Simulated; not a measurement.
# Er2B6Mo2, a composed functional: a self-consistent calculation at fixed positions

Program: an electronic-structure code (development build), plane waves with its own PAW datasets. The cell is strained, with displaced atoms. It was generated, and needn't be a real material.

## Input

Lengths are in Å, energies in eV and positions fractional. Keys for the starting density, mixing and convergence are left out.

```yaml
crystal:
  lattice:
    - [6.880375, -0.00779, -0.00744]
    - [-0.003615, 3.195945, -0.005407]
    - [-1.105253, -0.007825, 5.37319]
  atoms:
    - { symbol: Er, position: [0.281462, 0.262947, 0.817525] }
    - { symbol: Er, position: [0.728913, 0.780828, 0.186243] }
    - { symbol: B, position: [0.974618, 0.178328, 0.400036] }
    - { symbol: B, position: [0.017128, 0.76931, 0.581124] }
    - { symbol: Mo, position: [0.796485, 0.261079, 0.668287] }
    - { symbol: Mo, position: [0.220183, 0.742474, 0.304433] }
    - { symbol: B, position: [0.988742, 0.197705, 0.062077] }
    - { symbol: B, position: [0.987446, 0.75879, 0.933591] }
    - { symbol: B, position: [0.481918, 0.281662, 0.430571] }
    - { symbol: B, position: [0.529805, 0.692756, 0.590481] }
kpoints:
  mp_grid: { grid: [3, 6, 4], shift: [0.0, 0.5, 0.0] }
magnetization:
  spin_polarized: false
scf:
  occupations: { method: fermi_dirac }
  lower_state_search: "off"
hamiltonian:
  pseudopotentials: { kind: paw }
  xc:
    exchange: { pbe: { weight: 1.0, kappa: 0.558, mu: 0.1216 } }
    correlation: { pbe: { weight: 1.0, beta: 0.0454 } }
basis:
  ecutwfc: 420
```

## Result

- Free energy: -34640.6709 eV per cell, -3464.0671 eV per atom (its zero depends on the PAW datasets)
- Energy extrapolated to zero smearing: -34640.1543 eV per cell
- Valence electrons: 90
- k-points at the start of the run: 36
- Spin: not polarised

Electrons near each atom are the smooth valence density's integral over a sphere (radii in Å: Er 1.40, B 1.15, Mo 1.40). The spheres may overlap, only waves up to 11 Å⁻¹ are summed, and the values aren't ionic charges.

| Atom | Electrons |
|---|---|
| Er 1 | 20.21 |
| Er 2 | 20.38 |
| B 3 | 3.42 |
| B 4 | 3.29 |
| Mo 5 | 13.06 |
| Mo 6 | 12.82 |
| B 7 | 3.39 |
| B 8 | 3.34 |
| B 9 | 3.10 |
| B 10 | 3.07 |

Long-wave Fourier components of the smooth valence density, as its integral over the cell times exp(-iG·r), in electrons:

| h k l | d, Å | Re | Im |
|---|---|---|---|
| 1 0 0 | 6.738 | 4.47 | 0.62 |
| 0 0 1 | 5.372 | 1.88 | -0.91 |
| 1 0 -1 | 4.689 | -14.2 | -1.10 |
| 1 0 1 | 3.838 | 12.9 | -2.14 |
| 2 0 0 | 3.369 | -35.3 | 4.02 |
| 0 1 0 | 3.196 | 1.36 | -0.07 |
| 2 0 -1 | 3.156 | 6.88 | -1.87 |
| 1 -1 0 | 2.891 | 15.2 | 3.30 |
| 1 1 0 | 2.884 | -11.6 | 4.20 |
| 0 1 -1 | 2.751 | -32.7 | 4.85 |
| 0 1 1 | 2.743 | 35.5 | -3.36 |
| 1 0 -2 | 2.689 | -26.7 | 2.64 |
| 0 0 2 | 2.686 | -23.1 | -1.08 |
| 1 1 -1 | 2.642 | -16.4 | 2.70 |

This state isn't known to be the ground state.
